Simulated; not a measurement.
# Si2, a composed functional: a self-consistent calculation at fixed positions

Program: an electronic-structure code (development build), plane waves with its own PAW datasets. The cell is strained, with displaced atoms. It was generated, and needn't be a real material.

## Input

Lengths are in Å, energies in eV and positions fractional. Keys for the starting density, mixing and convergence are left out.

```yaml
crystal:
  lattice:
    - [-0.002756, 2.662936, 2.634441]
    - [2.700188, -0.021103, 2.652788]
    - [2.67904, 2.660135, 4.5e-05]
  atoms:
    - { symbol: Si, position: [0.099148, 0.12173, 0.125081] }
    - { symbol: Si, position: [0.850342, 0.835356, 0.863219] }
kpoints:
  mp_grid: { grid: [6, 6, 6], shift: [0.0, 0.0, 0.5] }
magnetization:
  spin_polarized: false
scf:
  occupations: { method: fermi_dirac, width: 0.067 }
  lower_state_search: "off"
hamiltonian:
  pseudopotentials: { kind: paw }
  xc:
    exchange: { pbe: { weight: 1.0, kappa: 1.08, mu: 0.224 } }
    correlation: lda
basis:
  ecutwfc: 420
```

## Result

- Free energy: -1304.7049 eV per cell, -652.3524 eV per atom (its zero depends on the PAW datasets)
- Energy extrapolated to zero smearing: -1304.7039 eV per cell
- Valence electrons: 8
- k-points at the start of the run: 108
- Spin: not polarised

Electrons near each atom are the smooth valence density's integral over a sphere (radii in Å: Si 1.40). The spheres may overlap, only waves up to 11 Å⁻¹ are summed, and the values aren't ionic charges.

| Atom | Electrons |
|---|---|
| Si 1 | 3.75 |
| Si 2 | 3.75 |

Long-wave Fourier components of the smooth valence density, as its integral over the cell times exp(-iG·r), in electrons:

| h k l | d, Å | Re | Im |
|---|---|---|---|
| 0 1 0 | 3.105 | 1.62 | 0.22 |
| 1 0 0 | 3.076 | 1.76 | 0.28 |
| 0 0 1 | 3.072 | 1.71 | 0.06 |
| 1 1 1 | 3.072 | -1.86 | -0.64 |
| 0 1 1 | 2.691 | -0.23 | -0.04 |
| 1 0 1 | 2.672 | -0.05 | -0.01 |
| 1 1 0 | 2.643 | -0.15 | -0.04 |
| 1 -1 0 | 1.905 | -0.12 | 0.00 |
| 1 2 1 | 1.892 | 0.07 | 0.04 |
| 1 1 2 | 1.888 | 0.06 | 0.02 |
| 0 1 -1 | 1.886 | -0.16 | -0.02 |
| 1 0 -1 | 1.879 | -0.12 | -0.01 |
| 2 1 1 | 1.873 | 0.06 | 0.03 |
| 0 2 1 | 1.627 | 0.38 | 0.12 |

This state isn't known to be the ground state.
